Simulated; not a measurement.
# MoCl6K2, r2SCAN +U: a self-consistent calculation at fixed positions

Program: an electronic-structure code (development build), plane waves with its own PAW datasets. The cell is strained, with displaced atoms. It was generated, and needn't be a real material.

## Input

Lengths are in Å, energies in eV and positions fractional. Keys for the starting density, mixing and convergence are left out.

```yaml
crystal:
  lattice:
    - [-0.092395, 5.107663, 4.977142]
    - [4.927427, 0.118345, 4.766403]
    - [4.977401, 4.946898, 0.068371]
  atoms:
    - { symbol: Mo, position: [0.014502, 0.963147, 0.005068], spin: 2.0 }
    - { symbol: Cl, position: [0.753433, 0.239333, 0.229603] }
    - { symbol: Cl, position: [0.233036, 0.762289, 0.252465] }
    - { symbol: Cl, position: [0.216927, 0.758276, 0.765623] }
    - { symbol: Cl, position: [0.821286, 0.248527, 0.722864] }
    - { symbol: Cl, position: [0.221463, 0.281711, 0.74051] }
    - { symbol: Cl, position: [0.785054, 0.745135, 0.232006] }
    - { symbol: K, position: [0.260286, 0.259762, 0.215641] }
    - { symbol: K, position: [0.700049, 0.78982, 0.736257] }
kpoints:
  mp_grid: { grid: [3, 3, 3], shift: [0.0, 0.0, 0.5] }
magnetization:
  spin_polarized: true
scf:
  occupations: { method: cold, width: 0.0231 }
hamiltonian:
  pseudopotentials: { kind: paw }
  xc: r2scan
  hubbard:
    projectors: all-electron-ortho-atomic
    sites: [{ species: Mo, l: d, u_eff: 3.4 }]
    double_counting: amf
basis:
  ecutwfc: 500
```

## Result

- Free energy: -14568.8897 eV per cell, -1618.7655 eV per atom (its zero depends on the PAW datasets)
- Energy extrapolated to zero smearing: -14568.8897 eV per cell
- Valence electrons: 74
- k-points at the start of the run: 14
- Spin: collinear
- Total spin moment of the cell: about 0.0 μB

Electrons near each atom are the smooth valence density's integral over a sphere (radii in Å: Mo 1.40, Cl 1.28, K 1.40). The spheres may overlap, only waves up to 11 Å⁻¹ are summed, and the values aren't ionic charges. The spin moments are the program's own, from other spheres that don't overlap.

| Atom | Electrons | Spin moment, μB |
|---|---|---|
| Mo 1 | 12.75 | 0.00 |
| Cl 2 | 6.25 | 0.00 |
| Cl 3 | 6.27 | 0.01 |
| Cl 4 | 6.36 | -0.01 |
| Cl 5 | 6.28 | 0.00 |
| Cl 6 | 6.23 | 0.00 |
| Cl 7 | 6.37 | -0.01 |
| K 8 | 7.79 | 0.00 |
| K 9 | 7.78 | 0.00 |

Eigenvalues of the Hubbard occupation matrices (spin up; spin down):

- Mo 1 4d: 0.19 0.25 0.41 0.43 0.98; 0.18 0.26 0.41 0.43 0.98

Long-wave Fourier components of the smooth valence density, as its integral over the cell times exp(-iG·r), in electrons:

| h k l | d, Å | Re | Im |
|---|---|---|---|
| 1 0 0 | 5.876 | 15.6 | -1.86 |
| 1 1 1 | 5.732 | 14.8 | 0.97 |
| 0 0 1 | 5.624 | 12.8 | -0.18 |
| 0 1 0 | 5.546 | 12.2 | 2.20 |
| 0 1 1 | 4.997 | 7.76 | 2.46 |
| 1 0 1 | 4.962 | 8.56 | -2.17 |
| 1 1 0 | 4.830 | 7.35 | 2.02 |
| 2 1 1 | 3.564 | 12.2 | 7.35 |
| 1 -1 0 | 3.534 | 10.4 | 1.16 |
| 1 0 -1 | 3.524 | 10.8 | -2.52 |
| 1 1 2 | 3.508 | 11.2 | 3.62 |
| 1 2 1 | 3.424 | 10.9 | 1.04 |
| 0 1 -1 | 3.367 | 10.6 | 1.17 |
| 2 0 1 | 3.050 | 10.7 | 0.73 |

This state isn't known to be the ground state.
